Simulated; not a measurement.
# CoTaBa2O6, PBE: a self-consistent calculation at fixed positions

Program: an electronic-structure code (development build), plane waves with its own PAW datasets. The cell is a known structure type with other elements put in, at an estimated volume. It was generated, and needn't be a real material.

## Input

Lengths are in Å, energies in eV and positions fractional. Keys for the starting density, mixing and convergence are left out.

```yaml
crystal:
  lattice:
    - [0.0, 3.92759621, 3.92759621]
    - [3.92759621, 0.0, 3.92759621]
    - [3.92759621, 3.92759621, 0.0]
  atoms:
    - { symbol: Co, position: [0.0, 0.0, 0.0], spin: 4.0 }
    - { symbol: Ta, position: [0.5, 0.5, 0.5] }
    - { symbol: Ba, position: [0.25, 0.25, 0.25] }
    - { symbol: Ba, position: [0.75, 0.75, 0.75] }
    - { symbol: O, position: [0.753335615, 0.246664385, 0.246664385] }
    - { symbol: O, position: [0.246664385, 0.753335615, 0.753335615] }
    - { symbol: O, position: [0.246664385, 0.753335615, 0.246664385] }
    - { symbol: O, position: [0.753335615, 0.246664385, 0.753335615] }
    - { symbol: O, position: [0.246664385, 0.246664385, 0.753335615] }
    - { symbol: O, position: [0.753335615, 0.753335615, 0.246664385] }
kpoints:
  mp_grid: { grid: [4, 4, 4], shift: [0.0, 0.0, 0.0] }
magnetization:
  spin_polarized: true
scf:
  occupations: { method: fermi_dirac, width: 0.0533 }
hamiltonian:
  pseudopotentials: { kind: paw }
  xc: pbe
basis:
  ecutwfc: 420
```

## Result

- Free energy: -30371.5804 eV per cell, -3037.1580 eV per atom (its zero depends on the PAW datasets)
- Energy extrapolated to zero smearing: -30371.5802 eV per cell
- Valence electrons: 86
- k-points at the start of the run: 8
- Spin: collinear, with every site's spin moment under 0.01 μB

Electrons near each atom are the smooth valence density's integral over a sphere (radii in Å: Co 1.39, Ta 1.40, Ba 1.40, O 0.95). The spheres may overlap, only waves up to 11 Å⁻¹ are summed, and the values aren't ionic charges.

| Atom | Electrons |
|---|---|
| Co 1 | 17.59 |
| Ta 2 | 11.97 |
| Ba 3 | 7.50 |
| Ba 4 | 7.50 |
| O 5 | 5.75 |
| O 6 | 5.75 |
| O 7 | 5.75 |
| O 8 | 5.75 |
| O 9 | 5.75 |
| O 10 | 5.75 |

Long-wave Fourier components of the smooth valence density, as its integral over the cell times exp(-iG·r), in electrons:

| h k l | d, Å | Re | Im |
|---|---|---|---|
| 0 0 1 | 4.535 | 6.04 | 0.00 |
| 0 1 0 | 4.535 | 6.04 | 0.00 |
| 1 0 0 | 4.535 | 6.04 | 0.00 |
| 1 1 1 | 4.535 | 6.04 | 0.00 |
| 0 1 1 | 3.928 | 22.0 | 0.00 |
| 1 0 1 | 3.928 | 22.0 | 0.00 |
| 1 1 0 | 3.928 | 22.0 | 0.00 |
| 0 1 -1 | 2.777 | 15.1 | 0.00 |
| 1 0 -1 | 2.777 | 15.1 | 0.00 |
| 1 1 2 | 2.777 | 15.1 | 0.00 |
| 1 2 1 | 2.777 | 15.1 | 0.00 |
| 1 -1 0 | 2.777 | 15.1 | 0.00 |
| 2 1 1 | 2.777 | 15.1 | 0.00 |
| 0 1 2 | 2.368 | 6.01 | 0.00 |

This state isn't known to be the ground state.
